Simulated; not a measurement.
# Pd4As4S4, r2SCAN: a self-consistent calculation at fixed positions

Program: an electronic-structure code (development build), plane waves with its own PAW datasets. The cell is strained, with displaced atoms. It was generated, and needn't be a real material.

## Input

Lengths are in Å, energies in eV and positions fractional. Keys for the starting density, mixing and convergence are left out.

```yaml
crystal:
  lattice:
    - [5.951611, 0.036095, -0.088886]
    - [0.036095, 5.860291, 0.006233]
    - [-0.088886, 0.006233, 5.938057]
  atoms:
    - { symbol: Pd, position: [0.981052, 0.003001, 0.034105] }
    - { symbol: Pd, position: [0.490884, 0.034388, 0.491863] }
    - { symbol: Pd, position: [0.468691, 0.509044, 0.996044] }
    - { symbol: Pd, position: [0.992564, 0.511676, 0.49689] }
    - { symbol: As, position: [0.614887, 0.609913, 0.619326] }
    - { symbol: As, position: [0.890766, 0.384007, 0.098245] }
    - { symbol: As, position: [0.089379, 0.878079, 0.394053] }
    - { symbol: As, position: [0.387899, 0.111416, 0.878044] }
    - { symbol: S, position: [0.405486, 0.377075, 0.402928] }
    - { symbol: S, position: [0.133331, 0.589506, 0.883333] }
    - { symbol: S, position: [0.908794, 0.117485, 0.598214] }
    - { symbol: S, position: [0.591975, 0.906627, 0.122863] }
kpoints:
  mp_grid: { grid: [3, 3, 3], shift: [0.5, 0.0, 0.0] }
magnetization:
  spin_polarized: false
scf:
  occupations: { method: fermi_dirac }
  lower_state_search: "off"
hamiltonian:
  pseudopotentials: { kind: paw }
  xc: r2scan
basis:
  ecutwfc: 500
```

## Result

- Free energy: -51027.6173 eV per cell, -4252.3014 eV per atom (its zero depends on the PAW datasets)
- Energy extrapolated to zero smearing: -51027.5468 eV per cell
- Valence electrons: 156
- k-points at the start of the run: 14
- Spin: not polarised

Electrons near each atom are the smooth valence density's integral over a sphere (radii in Å: Pd 1.40, As 1.40, S 1.32). The spheres may overlap, only waves up to 11 Å⁻¹ are summed, and the values aren't ionic charges.

| Atom | Electrons |
|---|---|
| Pd 1 | 17.51 |
| Pd 2 | 17.68 |
| Pd 3 | 17.64 |
| Pd 4 | 17.58 |
| As 5 | 14.17 |
| As 6 | 14.19 |
| As 7 | 14.47 |
| As 8 | 14.20 |
| S 9 | 5.64 |
| S 10 | 5.62 |
| S 11 | 5.49 |
| S 12 | 5.50 |

Long-wave Fourier components of the smooth valence density, as its integral over the cell times exp(-iG·r), in electrons:

| h k l | d, Å | Re | Im |
|---|---|---|---|
| 1 0 0 | 5.949 | 0.90 | -0.92 |
| 0 0 1 | 5.936 | -0.97 | -1.88 |
| 0 1 0 | 5.860 | -0.65 | -2.74 |
| 1 0 -1 | 4.266 | -2.81 | 17.5 |
| 1 1 0 | 4.201 | -0.15 | -8.21 |
| 0 1 1 | 4.175 | -0.38 | -19.2 |
| 0 1 -1 | 4.165 | -1.40 | -8.99 |
| 1 -1 0 | 4.149 | 0.53 | -15.5 |
| 1 0 1 | 4.141 | 0.77 | -20.8 |
| 1 1 -1 | 3.461 | 23.4 | 8.37 |
| 1 -1 -1 | 3.438 | 22.5 | 4.96 |
| 1 1 1 | 3.398 | 28.6 | -12.0 |
| 1 -1 1 | 3.365 | 23.9 | 18.5 |
| 2 0 0 | 2.975 | 56.7 | 10.1 |

This state isn't known to be the ground state.
